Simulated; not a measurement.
# Si6Se10, r2SCAN: a self-consistent calculation at fixed positions

Program: an electronic-structure code (development build), plane waves with its own PAW datasets. The cell is a known structure type with other elements put in, at an estimated volume. It was generated, and needn't be a real material.

## Input

Lengths are in Å, energies in eV and positions fractional. Keys for the starting density, mixing and convergence are left out.

```yaml
crystal:
  lattice:
    - [0.0, 7.124581, 0.0]
    - [7.124581, 0.0, 0.0]
    - [3.56229, 3.56229, -6.48996]
  atoms:
    - { symbol: Si, position: [0.25, 0.25, 0.5] }
    - { symbol: Si, position: [0.75, 0.75, 0.5] }
    - { symbol: Se, position: [0.816, 0.316, 0.7] }
    - { symbol: Se, position: [0.316, 0.484, 0.7] }
    - { symbol: Se, position: [0.484, 0.984, 0.7] }
    - { symbol: Se, position: [0.984, 0.816, 0.7] }
    - { symbol: Se, position: [0.684, 0.516, 0.3] }
    - { symbol: Se, position: [0.184, 0.684, 0.3] }
    - { symbol: Se, position: [0.016, 0.184, 0.3] }
    - { symbol: Se, position: [0.516, 0.016, 0.3] }
    - { symbol: Si, position: [0.875, 0.375, 0.0] }
    - { symbol: Si, position: [0.375, 0.125, 0.0] }
    - { symbol: Si, position: [0.125, 0.625, 0.0] }
    - { symbol: Si, position: [0.625, 0.875, 0.0] }
    - { symbol: Se, position: [0.0, 0.0, 0.0] }
    - { symbol: Se, position: [0.5, 0.5, 0.0] }
kpoints:
  mp_grid: { grid: [3, 3, 3], shift: [0.0, 0.0, 0.5] }
magnetization:
  spin_polarized: false
scf:
  occupations: { method: fermi_dirac }
  lower_state_search: "off"
hamiltonian:
  pseudopotentials: { kind: paw }
  xc: r2scan
basis:
  ecutwfc: 500
```

## Result

- Free energy: -58607.1875 eV per cell, -3662.9492 eV per atom (its zero depends on the PAW datasets)
- Energy extrapolated to zero smearing: -58606.9480 eV per cell
- Valence electrons: 184
- k-points at the start of the run: 6
- Spin: not polarised

Electrons near each atom are the smooth valence density's integral over a sphere (radii in Å: Si 1.40, Se 1.40). The spheres may overlap, only waves up to 11 Å⁻¹ are summed, and the values aren't ionic charges.

| Atom | Electrons |
|---|---|
| Si 1 | 2.66 |
| Si 2 | 2.66 |
| Se 3 | 14.85 |
| Se 4 | 14.85 |
| Se 5 | 14.85 |
| Se 6 | 14.85 |
| Se 7 | 14.85 |
| Se 8 | 14.85 |
| Se 9 | 14.85 |
| Se 10 | 14.85 |
| Si 11 | 2.89 |
| Si 12 | 2.89 |
| Si 13 | 2.89 |
| Si 14 | 2.89 |
| Se 15 | 14.87 |
| Se 16 | 14.87 |

Long-wave Fourier components of the smooth valence density, as its integral over the cell times exp(-iG·r), in electrons:

| h k l | d, Å | Re | Im |
|---|---|---|---|
| 0 0 1 | 6.490 | -0.98 | 0.00 |
| 1 1 1 | 5.038 | -0.52 | 0.00 |
| 1 -1 0 | 5.038 | -0.52 | 0.00 |
| 1 1 0 | 3.980 | 26.0 | 0.00 |
| 1 1 2 | 3.980 | 26.0 | 0.00 |
| 1 -1 -1 | 3.980 | 26.0 | 0.00 |
| 1 -1 1 | 3.980 | 26.0 | 0.00 |
| 0 2 1 | 3.562 | -20.4 | 0.00 |
| 2 0 1 | 3.562 | -20.4 | 0.00 |
| 0 0 2 | 3.245 | -44.0 | 0.00 |
| 2 0 0 | 3.123 | 33.7 | 0.00 |
| 0 2 0 | 3.123 | 33.7 | 0.00 |
| 0 2 2 | 3.123 | 33.7 | 0.00 |
| 2 0 2 | 3.123 | 33.7 | 0.00 |

This state isn't known to be the ground state.
